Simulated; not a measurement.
# Cs6Al2F12, a composed functional: a self-consistent calculation at fixed positions

Program: an electronic-structure code (development build), plane waves with its own PAW datasets. The cell is disordered. It was generated, and needn't be a real material.

## Input

Lengths are in Å, energies in eV and positions fractional. Keys for the starting density, mixing and convergence are left out.

```yaml
crystal:
  lattice:
    - [8.253969, -1.267944, -0.835743]
    - [0.547762, 8.714513, 0.455166]
    - [0.120941, 0.477281, 6.205085]
  atoms:
    - { symbol: Cs, position: [0.035809, 0.143071, 0.389565] }
    - { symbol: Cs, position: [0.553227, 0.518486, 0.349484] }
    - { symbol: Cs, position: [0.780313, 0.361724, 0.901976] }
    - { symbol: Cs, position: [0.707545, 0.90809, 0.001629] }
    - { symbol: Cs, position: [0.064387, 0.738819, 0.773326] }
    - { symbol: Cs, position: [0.428773, 0.929282, 0.459379] }
    - { symbol: Al, position: [0.00175, 0.608589, 0.273322] }
    - { symbol: Al, position: [0.200563, 0.445755, 0.115828] }
    - { symbol: F, position: [0.458259, 0.649756, 0.919489] }
    - { symbol: F, position: [0.738343, 0.817978, 0.478794] }
    - { symbol: F, position: [0.30475, 0.676328, 0.110419] }
    - { symbol: F, position: [0.756448, 0.000573, 0.562081] }
    - { symbol: F, position: [0.348934, 0.893795, 0.951951] }
    - { symbol: F, position: [0.176999, 0.789525, 0.201088] }
    - { symbol: F, position: [0.21762, 0.256322, 0.947396] }
    - { symbol: F, position: [0.849874, 0.38334, 0.459253] }
    - { symbol: F, position: [0.911623, 0.804938, 0.35858] }
    - { symbol: F, position: [0.172162, 0.453347, 0.701527] }
    - { symbol: F, position: [0.47864, 0.200232, 0.986459] }
    - { symbol: F, position: [0.231371, 0.567111, 0.417614] }
kpoints:
  mp_grid: { grid: [2, 2, 3], shift: [0.5, 0.5, 0.0] }
magnetization:
  spin_polarized: false
scf:
  occupations: { method: fermi_dirac }
  lower_state_search: "off"
hamiltonian:
  pseudopotentials: { kind: paw }
  xc: { exchange: { b88: 0.17, rpbe: 0.83 }, correlation: lda }
basis:
  ecutwfc: 420
```

## Result

- Free energy: -45415.3391 eV per cell, -2270.7670 eV per atom (its zero depends on the PAW datasets)
- Energy extrapolated to zero smearing: -45415.1706 eV per cell
- Valence electrons: 144
- k-points at the start of the run: 6
- Spin: not polarised

Electrons near each atom are the smooth valence density's integral over a sphere (radii in Å: Cs 1.40, Al 1.40, F 0.96). The spheres may overlap, only waves up to 11 Å⁻¹ are summed, and the values aren't ionic charges.

| Atom | Electrons |
|---|---|
| Cs 1 | 6.72 |
| Cs 2 | 6.74 |
| Cs 3 | 6.72 |
| Cs 4 | 6.74 |
| Cs 5 | 6.77 |
| Cs 6 | 6.73 |
| Al 7 | 1.94 |
| Al 8 | 1.79 |
| F 9 | 6.63 |
| F 10 | 6.69 |
| F 11 | 6.66 |
| F 12 | 6.68 |
| F 13 | 6.65 |
| F 14 | 6.71 |
| F 15 | 6.61 |
| F 16 | 6.68 |
| F 17 | 6.72 |
| F 18 | 6.64 |
| F 19 | 6.63 |
| F 20 | 6.71 |

Long-wave Fourier components of the smooth valence density, as its integral over the cell times exp(-iG·r), in electrons:

| h k l | d, Å | Re | Im |
|---|---|---|---|
| 0 1 0 | 8.640 | -2.96 | 22.8 |
| 1 0 0 | 8.328 | 0.85 | -10.7 |
| 1 -1 0 | 6.262 | -11.9 | 17.1 |
| 0 0 1 | 6.152 | 0.13 | -8.45 |
| 1 1 0 | 5.761 | 2.93 | 10.4 |
| 0 1 1 | 5.328 | 11.4 | -5.14 |
| 1 0 -1 | 5.151 | -17.8 | -19.3 |
| 1 0 1 | 4.768 | -21.3 | -23.6 |
| 1 -1 -1 | 4.757 | -2.65 | -6.01 |
| 0 1 -1 | 4.745 | -11.9 | -3.22 |
| 0 2 0 | 4.320 | -9.21 | 15.3 |
| 1 1 1 | 4.260 | 3.36 | -18.6 |
| 2 0 0 | 4.164 | -19.5 | 5.46 |
| 1 1 -1 | 4.152 | 6.77 | 6.18 |

This state isn't known to be the ground state.
